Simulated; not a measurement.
# N2Br2H8, LDA: a self-consistent calculation at fixed positions

Program: an electronic-structure code (development build), plane waves with its own PAW datasets. The cell is a known structure type with other elements put in, at an estimated volume, with no exact symmetry. It was generated, and needn't be a real material.

## Input

Lengths are in Å, energies in eV and positions fractional. Keys for the starting density, mixing and convergence are left out.

```yaml
crystal:
  lattice:
    - [5.86544903, 6.162e-05, 0.00012225]
    - [6.162e-05, 5.86581677, -0.00062715]
    - [8.746e-05, -0.00044527, 4.16476248]
  atoms:
    - { symbol: "N", position: [0.993962, 0.983928, 0.999556] }
    - { symbol: "N", position: [0.500919, 0.499627, 0.965323] }
    - { symbol: Br, position: [0.017129, 0.504814, 0.478035] }
    - { symbol: Br, position: [0.503113, 0.008159, 0.535495] }
    - { symbol: H, position: [0.000523, 0.152252, 0.177295] }
    - { symbol: H, position: [0.340904, 0.513317, 0.118972] }
    - { symbol: H, position: [0.019924, 0.84401, 0.174555] }
    - { symbol: H, position: [0.656976, 0.503888, 0.149663] }
    - { symbol: H, position: [0.493221, 0.360953, 0.853107] }
    - { symbol: H, position: [0.847934, 0.992373, 0.877018] }
    - { symbol: H, position: [0.48917, 0.629301, 0.890473] }
    - { symbol: H, position: [0.154708, 0.992259, 0.842884] }
kpoints:
  mp_grid: { grid: [3, 3, 4], shift: [0.5, 0.5, 0.5] }
magnetization:
  spin_polarized: false
scf:
  occupations: { method: fermi_dirac }
  lower_state_search: "off"
hamiltonian:
  pseudopotentials: { kind: paw }
  xc: lda
basis:
  ecutwfc: 420
```

## Result

- Free energy: -6264.0303 eV per cell, -522.0025 eV per atom (its zero depends on the PAW datasets)
- Energy extrapolated to zero smearing: -6264.0303 eV per cell
- Valence electrons: 32
- k-points at the start of the run: 18
- Spin: not polarised

Electrons near each atom are the smooth valence density's integral over a sphere (radii in Å: N 1.02, Br 1.40, H 0.66). The spheres may overlap, only waves up to 11 Å⁻¹ are summed, and the values aren't ionic charges.

| Atom | Electrons |
|---|---|
| N 1 | 5.34 |
| N 2 | 5.69 |
| Br 3 | 6.03 |
| Br 4 | 6.05 |
| H 5 | 0.62 |
| H 6 | 0.73 |
| H 7 | 0.78 |
| H 8 | 0.65 |
| H 9 | 1.08 |
| H 10 | 0.96 |
| H 11 | 1.39 |
| H 12 | 0.72 |

Long-wave Fourier components of the smooth valence density, as its integral over the cell times exp(-iG·r), in electrons:

| h k l | d, Å | Re | Im |
|---|---|---|---|
| 0 1 0 | 5.866 | -0.14 | 0.46 |
| 1 0 0 | 5.865 | -0.05 | -0.51 |
| 0 0 1 | 4.165 | 2.49 | 1.10 |
| 1 1 0 | 4.148 | 2.43 | 1.53 |
| 1 -1 0 | 4.148 | 2.25 | -0.10 |
| 0 1 -1 | 3.396 | -0.32 | -0.47 |
| 1 0 1 | 3.396 | -0.21 | -2.58 |
| 1 0 -1 | 3.396 | -0.23 | 3.36 |
| 0 1 1 | 3.396 | -0.06 | 1.65 |
| 1 -1 1 | 2.939 | 13.7 | 0.42 |
| 1 1 -1 | 2.939 | 13.7 | -0.50 |
| 1 1 1 | 2.939 | 13.5 | 0.47 |
| 1 -1 -1 | 2.939 | 13.5 | -0.75 |
| 0 2 0 | 2.933 | 13.8 | 0.20 |

This state isn't known to be the ground state.
